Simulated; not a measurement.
# Ba3Fe2O8, a composed functional: a self-consistent calculation at fixed positions

Program: an electronic-structure code (development build), plane waves with its own PAW datasets. The cell is a known structure type with other elements put in, at an estimated volume. It was generated, and needn't be a real material.

## Input

Lengths are in Å, energies in eV and positions fractional. Keys for the starting density, mixing and convergence are left out.

```yaml
crystal:
  lattice:
    - [5.68604717, 0.0, 0.0]
    - [-2.84302359, 4.92426646, 0.0]
    - [-2.84302359, 1.64142182, 7.00549942]
  atoms:
    - { symbol: Ba, position: [0.0, 0.0, 0.0] }
    - { symbol: Ba, position: [0.79487, 0.20513, 0.3846] }
    - { symbol: Ba, position: [0.20513, 0.79487, 0.6154] }
    - { symbol: Fe, position: [0.40732, 0.59268, 0.22197] }
    - { symbol: Fe, position: [0.59268, 0.40732, 0.77803] }
    - { symbol: O, position: [0.75781, 0.72709, 0.30363] }
    - { symbol: O, position: [0.27291, 0.72709, 0.30363] }
    - { symbol: O, position: [0.27291, 0.24219, 0.30363] }
    - { symbol: O, position: [0.72709, 0.75781, 0.69637] }
    - { symbol: O, position: [0.72709, 0.27291, 0.69637] }
    - { symbol: O, position: [0.24219, 0.27291, 0.69637] }
    - { symbol: O, position: [0.32819, 0.67181, 0.98458] }
    - { symbol: O, position: [0.67181, 0.32819, 0.01542] }
kpoints:
  mp_grid: { grid: [4, 4, 3], shift: [0.5, 0.5, 0.0] }
magnetization:
  spin_polarized: false
scf:
  occupations: { method: fermi_dirac }
  lower_state_search: "off"
hamiltonian:
  pseudopotentials: { kind: paw }
  xc: { exchange: { rpw86: 0.49, pbe: 0.51 }, correlation: vwn5 }
basis:
  ecutwfc: 420
```

## Result

- Free energy: -31800.2264 eV per cell, -2446.1713 eV per atom (its zero depends on the PAW datasets)
- Energy extrapolated to zero smearing: -31800.0370 eV per cell
- Valence electrons: 110
- k-points at the start of the run: 16
- Spin: not polarised

Electrons near each atom are the smooth valence density's integral over a sphere (radii in Å: Ba 1.40, Fe 1.40, O 0.95). The spheres may overlap, only waves up to 11 Å⁻¹ are summed, and the values aren't ionic charges.

| Atom | Electrons |
|---|---|
| Ba 1 | 7.38 |
| Ba 2 | 7.41 |
| Ba 3 | 7.41 |
| Fe 4 | 18.44 |
| Fe 5 | 18.44 |
| O 6 | 5.72 |
| O 7 | 5.72 |
| O 8 | 5.72 |
| O 9 | 5.72 |
| O 10 | 5.72 |
| O 11 | 5.72 |
| O 12 | 5.70 |
| O 13 | 5.70 |

Long-wave Fourier components of the smooth valence density, as its integral over the cell times exp(-iG·r), in electrons:

| h k l | d, Å | Re | Im |
|---|---|---|---|
| 0 0 1 | 7.005 | 1.27 | 0.00 |
| 1 0 0 | 4.794 | -20.7 | 0.00 |
| 1 -1 -1 | 4.794 | -20.7 | 0.00 |
| 0 1 0 | 4.794 | -20.7 | 0.00 |
| 1 0 -1 | 4.459 | 11.3 | 0.00 |
| 1 -1 0 | 4.459 | 11.3 | 0.00 |
| 0 1 1 | 4.459 | 11.3 | 0.00 |
| 0 1 -1 | 3.593 | -20.5 | 0.00 |
| 1 -1 -2 | 3.593 | -20.5 | 0.00 |
| 1 0 1 | 3.593 | -20.5 | 0.00 |
| 0 0 2 | 3.503 | -30.6 | 0.00 |
| 1 0 -2 | 3.197 | 24.1 | 0.00 |
| 0 1 2 | 3.197 | 24.1 | 0.00 |
| 1 -1 1 | 3.197 | 24.1 | 0.00 |

This state isn't known to be the ground state.
